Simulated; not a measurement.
# Li2Ta2V2O8, r2SCAN: a self-consistent calculation at fixed positions

Program: an electronic-structure code (development build), plane waves with its own PAW datasets. The cell is a known structure type with other elements put in, then strained and with its atoms displaced. It was generated, and needn't be a real material.

## Input

Lengths are in Å, energies in eV and positions fractional. Keys for the starting density, mixing and convergence are left out.

```yaml
crystal:
  lattice:
    - [2.9438, 4.464855, -0.000559]
    - [2.943497, -4.464655, -0.000105]
    - [0.000733, 0.000331, -6.508968]
  atoms:
    - { symbol: Li, position: [0.657395, 0.327197, 0.744198] }
    - { symbol: Li, position: [0.320131, 0.651084, 0.252995] }
    - { symbol: Ta, position: [0.994935, 0.008663, 0.998638] }
    - { symbol: Ta, position: [0.005891, 0.006202, 0.49913] }
    - { symbol: V, position: [0.346461, 0.626843, 0.731354] }
    - { symbol: V, position: [0.629473, 0.368613, 0.243908] }
    - { symbol: O, position: [0.714824, 0.775237, 0.755621] }
    - { symbol: O, position: [0.2714, 0.233924, 0.258624] }
    - { symbol: O, position: [0.769732, 0.728017, 0.244193] }
    - { symbol: O, position: [0.245078, 0.284002, 0.760382] }
    - { symbol: O, position: [0.240645, 0.755396, 0.960497] }
    - { symbol: O, position: [0.757549, 0.233407, 0.477148] }
    - { symbol: O, position: [0.746851, 0.238783, 0.019295] }
    - { symbol: O, position: [0.244875, 0.747075, 0.527892] }
kpoints:
  mp_grid: { grid: [4, 4, 3], shift: [0.0, 0.0, 0.5] }
magnetization:
  spin_polarized: false
scf:
  occupations: { method: fermi_dirac }
  lower_state_search: "off"
hamiltonian:
  pseudopotentials: { kind: paw }
  xc: r2scan
basis:
  ecutwfc: 500
```

## Result

- Free energy: -30691.2164 eV per cell, -2192.2297 eV per atom (its zero depends on the PAW datasets)
- Energy extrapolated to zero smearing: -30691.0316 eV per cell
- Valence electrons: 106
- k-points at the start of the run: 26
- Spin: not polarised

Electrons near each atom are the smooth valence density's integral over a sphere (radii in Å: Li 1.40, Ta 1.40, V 1.40, O 0.95). The spheres may overlap, only waves up to 11 Å⁻¹ are summed, and the values aren't ionic charges.

| Atom | Electrons |
|---|---|
| Li 1 | 3.24 |
| Li 2 | 3.10 |
| Ta 3 | 11.02 |
| Ta 4 | 11.03 |
| V 5 | 14.49 |
| V 6 | 13.70 |
| O 7 | 5.75 |
| O 8 | 5.81 |
| O 9 | 5.79 |
| O 10 | 5.83 |
| O 11 | 5.69 |
| O 12 | 5.70 |
| O 13 | 5.73 |
| O 14 | 5.83 |

Long-wave Fourier components of the smooth valence density, as its integral over the cell times exp(-iG·r), in electrons:

| h k l | d, Å | Re | Im |
|---|---|---|---|
| 0 0 1 | 6.509 | -0.62 | 0.87 |
| 1 0 0 | 4.915 | 3.22 | -1.22 |
| 0 1 0 | 4.915 | 2.79 | -1.23 |
| 1 -1 0 | 4.465 | 12.3 | 1.79 |
| 1 0 1 | 3.923 | 15.1 | 2.20 |
| 0 1 1 | 3.923 | -13.4 | -0.95 |
| 0 1 -1 | 3.922 | 14.5 | -0.87 |
| 1 0 -1 | 3.922 | -14.6 | 2.01 |
| 1 -1 1 | 3.682 | -19.4 | -3.55 |
| 1 -1 -1 | 3.682 | 20.6 | 0.61 |
| 0 0 2 | 3.255 | -7.79 | -0.55 |
| 1 1 0 | 2.944 | 32.5 | 2.95 |
| 1 0 2 | 2.714 | 24.6 | 2.81 |
| 0 1 2 | 2.714 | 26.2 | 1.37 |

This state isn't known to be the ground state.
